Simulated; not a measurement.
# F6P2Mn2, r2SCAN: a self-consistent calculation at fixed positions

Program: an electronic-structure code (development build), plane waves with its own PAW datasets. The cell is a known structure type with other elements put in, at an estimated volume. It was generated, and needn't be a real material.

## Input

Lengths are in Å, energies in eV and positions fractional. Keys for the starting density, mixing and convergence are left out.

```yaml
crystal:
  lattice:
    - [3.81830917, 0.0, 0.0]
    - [0.0, 3.81830917, 0.0]
    - [0.0, 0.0, 7.63661835]
  atoms:
    - { symbol: F, position: [0.5, 0.0, 0.0] }
    - { symbol: F, position: [0.5, 0.0, 0.5] }
    - { symbol: F, position: [0.0, 0.5, 0.0] }
    - { symbol: F, position: [0.0, 0.5, 0.5] }
    - { symbol: F, position: [0.0, 0.0, 0.25] }
    - { symbol: F, position: [0.0, 0.0, 0.75] }
    - { symbol: P, position: [0.5, 0.5, 0.25] }
    - { symbol: P, position: [0.5, 0.5, 0.75] }
    - { symbol: Mn, position: [0.0, 0.0, 0.0], spin: 4.5 }
    - { symbol: Mn, position: [0.0, 0.0, 0.5], spin: 4.5 }
kpoints:
  mp_grid: { grid: [5, 5, 3], shift: [0.5, 0.5, 0.0] }
magnetization:
  spin_polarized: true
scf:
  occupations: { method: fermi_dirac }
hamiltonian:
  pseudopotentials: { kind: paw }
  xc: r2scan
basis:
  ecutwfc: 500
```

## Result

- Free energy: -14180.2206 eV per cell, -1418.0221 eV per atom (its zero depends on the PAW datasets)
- Energy extrapolated to zero smearing: -14180.1231 eV per cell
- Valence electrons: 82
- k-points at the start of the run: 38 (the crystal's symmetry wasn't imposed)
- Spin: collinear
- Total spin moment of the cell: about 8.9 μB

Electrons near each atom are the smooth valence density's integral over a sphere (radii in Å: F 0.96, P 1.39, Mn 1.40). The spheres may overlap, only waves up to 11 Å⁻¹ are summed, and the values aren't ionic charges. The spin moments are the program's own, from other spheres that don't overlap.

| Atom | Electrons | Spin moment, μB |
|---|---|---|
| F 1 | 6.81 | 0.07 |
| F 2 | 6.81 | 0.07 |
| F 3 | 6.81 | 0.07 |
| F 4 | 6.81 | 0.07 |
| F 5 | 6.81 | 0.14 |
| F 6 | 6.81 | -0.01 |
| P 7 | 3.89 | 1.48 |
| P 8 | 3.89 | -1.49 |
| Mn 9 | 15.33 | 3.65 |
| Mn 10 | 15.33 | 3.65 |

Long-wave Fourier components of the smooth valence density, as its integral over the cell times exp(-iG·r), in electrons:

| h k l | d, Å | Re | Im |
|---|---|---|---|
| 0 0 2 | 3.818 | 30.0 | 0.00 |
| 0 1 0 | 3.818 | 29.9 | 0.00 |
| 1 0 0 | 3.818 | 29.9 | 0.00 |
| 0 1 2 | 2.700 | 11.5 | 0.00 |
| 0 1 -2 | 2.700 | 11.5 | 0.00 |
| 1 0 2 | 2.700 | 11.5 | 0.00 |
| 1 0 -2 | 2.700 | 11.5 | 0.00 |
| 1 1 0 | 2.700 | 11.5 | 0.00 |
| 1 -1 0 | 2.700 | 11.5 | 0.00 |
| 1 1 2 | 2.204 | -11.2 | 0.00 |
| 1 1 -2 | 2.204 | -11.2 | 0.00 |
| 1 -1 2 | 2.204 | -11.2 | 0.00 |
| 1 -1 -2 | 2.204 | -11.2 | 0.00 |
| 0 0 4 | 1.909 | 37.7 | 0.00 |

This state isn't known to be the ground state.
